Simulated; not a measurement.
# H2, a composed functional: a self-consistent calculation at fixed positions

Program: an electronic-structure code (development build), plane waves with its own PAW datasets. The cell is a crystal's, with a point defect. It was generated, and needn't be a real material.

## Input

Lengths are in Å, energies in eV and positions fractional. Keys for the starting density, mixing and convergence are left out.

```yaml
crystal:
  lattice:
    - [0.012178, 2.589841, 2.569308]
    - [2.599481, 0.007971, 2.573515]
    - [2.606822, 2.601389, 0.00063]
  atoms:
    - { symbol: H, position: [0.204731, 0.299707, 0.263764] }
    - { symbol: H, position: [0.792087, 0.814824, 0.679267] }
kpoints:
  mp_grid: { grid: [4, 4, 4], shift: [0, 0, 0] }
magnetization:
  spin_polarized: false
scf:
  occupations: { method: fermi_dirac }
hamiltonian:
  pseudopotentials: { kind: paw }
  xc:
    exchange: pbe
    correlation: pbe
    exx: { coeff: 0.48, omega: 0.159 }
basis:
  ecutwfc: 420
```

## Result

The hybrid ran on the mesh above. Its free energy and density were then corrected to a 6×6×6 mesh, by adding the change that a PBE run showed between the two meshes.

- Free energy: -26.2258 eV per cell, -13.1129 eV per atom (its zero depends on the PAW datasets)
- Valence electrons: 2
- k-points at the start of the run: 36
- Spin: not polarised

Electrons near each atom are the smooth valence density's integral over a sphere (radii in Å: H 0.66). The spheres may overlap, only waves up to 11 Å⁻¹ are summed, and the values aren't ionic charges.

| Atom | Electrons |
|---|---|
| H 1 | 0.35 |
| H 2 | 0.35 |

Long-wave Fourier components of the smooth valence density, as its integral over the cell times exp(-iG·r), in electrons:

| h k l | d, Å | Re | Im |
|---|---|---|---|
| 1 1 1 | 2.995 | -0.08 | 0.01 |
| 0 0 1 | 2.994 | -0.34 | -0.06 |
| 0 1 0 | 2.982 | 0.07 | -0.03 |
| 1 0 0 | 2.976 | 0.34 | 0.00 |
| 0 1 1 | 2.597 | -0.74 | 0.14 |
| 1 0 1 | 2.592 | -0.78 | -0.15 |
| 1 1 0 | 2.571 | -0.66 | 0.24 |
| 1 1 2 | 1.841 | 0.42 | 0.00 |
| 1 2 1 | 1.829 | 0.35 | -0.21 |
| 1 -1 0 | 1.828 | 0.38 | 0.15 |
| 0 1 -1 | 1.827 | 0.34 | -0.20 |
| 1 0 -1 | 1.825 | 0.33 | -0.06 |
| 2 1 1 | 1.824 | 0.38 | -0.06 |
| 1 2 2 | 1.568 | -0.04 | 0.02 |

This state isn't known to be the ground state.
